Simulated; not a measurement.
# Cu2V2Se4, PBE with spin-orbit coupling: a self-consistent calculation at fixed positions

Program: an electronic-structure code (development build), plane waves with its own PAW datasets. The cell is a known structure type with other elements put in, at an estimated volume. It was generated, and needn't be a real material.

## Input

Lengths are in Å, energies in eV and positions fractional. Keys for the starting density, mixing and convergence are left out.

```yaml
crystal:
  lattice:
    - [0.0, 5.540226, 0.0]
    - [5.540226, 0.0, 0.0]
    - [2.770113, 2.770113, -5.435615]
  atoms:
    - { symbol: Cu, position: [0.0, 0.0, 0.0], spin: 1, spin_axis: [0.0, 1.0, 0.0] }
    - { symbol: Cu, position: [0.75, 0.25, 0.5], spin: 1, spin_axis: [0.0, 1.0, 0.0] }
    - { symbol: V, position: [0.5, 0.5, 0.0], spin: 2, spin_axis: [0.0, 1.0, 0.0] }
    - { symbol: V, position: [0.25, 0.75, 0.5], spin: 2, spin_axis: [0.0, 1.0, 0.0] }
    - { symbol: Se, position: [0.375, 0.37562, 0.75] }
    - { symbol: Se, position: [0.62438, 0.125, 0.25] }
    - { symbol: Se, position: [0.875, 0.87438, 0.75] }
    - { symbol: Se, position: [0.12562, 0.625, 0.25] }
kpoints:
  mp_grid: { grid: [4, 4, 4], shift: [0.0, 0.0, 0.0] }
magnetization:
  noncollinear: true
  spin_orbit: true
scf:
  occupations: { method: fermi_dirac }
hamiltonian:
  pseudopotentials: { kind: paw_fr }
  xc: pbe
basis:
  ecutwfc: 420
```

## Result

- Free energy: -40955.8368 eV per cell, -5119.4796 eV per atom (its zero depends on the PAW datasets)
- Energy extrapolated to zero smearing: -40955.7862 eV per cell
- Valence electrons: 128
- k-points at the start of the run: 26
- Spin: spinor wavefunctions
- Total spin moment of the cell: about (0.0, 4.0, 0.0) μB

Electrons near each atom are the smooth valence density's integral over a sphere (radii in Å: Cu 1.40, V 1.40, Se 1.40). The spheres may overlap, only waves up to 11 Å⁻¹ are summed, and the values aren't ionic charges. The spin moments are the program's own, under a smooth weight round each atom that overlaps its neighbours', so an atom can show some of a neighbour's spin and they needn't add up to the total.

| Atom | Electrons | Spin moment (x, y, z), μB |
|---|---|---|
| Cu 1 | 18.66 | 0.00, -0.04, 0.00 |
| Cu 2 | 18.66 | 0.00, -0.04, 0.00 |
| V 3 | 12.27 | 0.01, 1.72, 0.00 |
| V 4 | 12.27 | -0.01, 1.72, 0.00 |
| Se 5 | 15.28 | 0.00, -0.01, 0.00 |
| Se 6 | 15.28 | 0.00, -0.01, 0.00 |
| Se 7 | 15.28 | 0.00, -0.01, 0.00 |
| Se 8 | 15.28 | 0.00, -0.01, 0.00 |

Long-wave Fourier components of the smooth valence density, as its integral over the cell times exp(-iG·r), in electrons:

| h k l | d, Å | Re | Im |
|---|---|---|---|
| 0 1 0 | 4.936 | 6.21 | -6.21 |
| 0 1 1 | 4.936 | 6.21 | 6.21 |
| 1 0 0 | 4.936 | 6.21 | 6.21 |
| 1 0 1 | 4.936 | 6.21 | -6.21 |
| 1 1 0 | 3.178 | 47.1 | 45.2 |
| 1 1 2 | 3.178 | 47.1 | -45.2 |
| 1 -1 1 | 3.178 | 47.1 | 45.2 |
| 1 -1 -1 | 3.178 | 47.1 | -45.2 |
| 0 1 2 | 3.033 | 6.30 | -6.30 |
| 0 1 -1 | 3.033 | 6.30 | 6.30 |
| 1 0 2 | 3.033 | 6.30 | 6.30 |
| 1 0 -1 | 3.033 | 6.30 | -6.30 |
| 0 2 1 | 2.770 | 2.53 | 0.00 |
| 2 0 1 | 2.770 | 2.53 | 0.00 |

This state isn't known to be the ground state.
